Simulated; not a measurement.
# K2PdCl4, LDA with spin-orbit coupling: a self-consistent calculation at fixed positions

Program: an electronic-structure code (development build), plane waves with its own PAW datasets. The cell is strained, with displaced atoms. It was generated, and needn't be a real material.

## Input

Lengths are in Å, energies in eV and positions fractional. Keys for the starting density, mixing and convergence are left out.

```yaml
crystal:
  lattice:
    - [7.252282, 0.009152, -0.11057]
    - [0.009152, 7.15198, -0.047224]
    - [-0.064395, -0.027502, 4.211556]
  atoms:
    - { symbol: K, position: [0.957449, 0.506919, 0.556306] }
    - { symbol: K, position: [0.47675, 0.014216, 0.556553] }
    - { symbol: Pd, position: [0.006569, 0.999669, 0.003507], spin: 1, spin_axis: [-0.01529, -0.00653, 0.99986] }
    - { symbol: Cl, position: [0.235023, 0.273347, 0.0473] }
    - { symbol: Cl, position: [0.779664, 0.218133, 0.022123] }
    - { symbol: Cl, position: [0.759006, 0.783371, 0.975479] }
    - { symbol: Cl, position: [0.210657, 0.779506, 0.980965] }
kpoints:
  mp_grid: { grid: [3, 3, 4], shift: [0.5, 0.5, 0.0] }
magnetization:
  noncollinear: true
  spin_orbit: true
scf:
  occupations: { method: fermi_dirac }
hamiltonian:
  pseudopotentials: { kind: paw_fr }
  xc: lda
basis:
  ecutwfc: 420
```

## Result

- Free energy: -14024.2727 eV per cell, -2003.4675 eV per atom (its zero depends on the PAW datasets)
- Energy extrapolated to zero smearing: -14024.2716 eV per cell
- Valence electrons: 64
- k-points at the start of the run: 36
- Spin: spinor wavefunctions, with every site's spin moment under 0.01 μB

Electrons near each atom are the smooth valence density's integral over a sphere (radii in Å: K 1.40, Pd 1.40, Cl 1.28). The spheres may overlap, only waves up to 11 Å⁻¹ are summed, and the values aren't ionic charges.

| Atom | Electrons |
|---|---|
| K 1 | 7.81 |
| K 2 | 7.80 |
| Pd 3 | 17.41 |
| Cl 4 | 6.11 |
| Cl 5 | 6.24 |
| Cl 6 | 6.17 |
| Cl 7 | 6.30 |

Long-wave Fourier components of the smooth valence density, as its integral over the cell times exp(-iG·r), in electrons:

| h k l | d, Å | Re | Im |
|---|---|---|---|
| 1 0 0 | 7.250 | 20.0 | 0.32 |
| 0 1 0 | 7.152 | 19.2 | -0.42 |
| 1 1 0 | 5.097 | 1.53 | -0.35 |
| 1 -1 0 | 5.086 | 2.41 | -2.49 |
| 0 0 1 | 4.210 | 21.6 | 3.36 |
| 1 0 -1 | 3.690 | 17.0 | -0.59 |
| 0 1 -1 | 3.649 | 18.0 | 0.35 |
| 2 0 0 | 3.625 | 7.07 | 2.80 |
| 0 1 1 | 3.607 | 12.0 | 0.39 |
| 1 0 1 | 3.593 | 14.5 | -1.38 |
| 0 2 0 | 3.576 | 8.35 | 1.44 |
| 1 1 -1 | 3.296 | 22.2 | 5.97 |
| 1 -1 -1 | 3.262 | 20.7 | 7.78 |
| 2 1 0 | 3.236 | 13.2 | -2.14 |

This state isn't known to be the ground state.
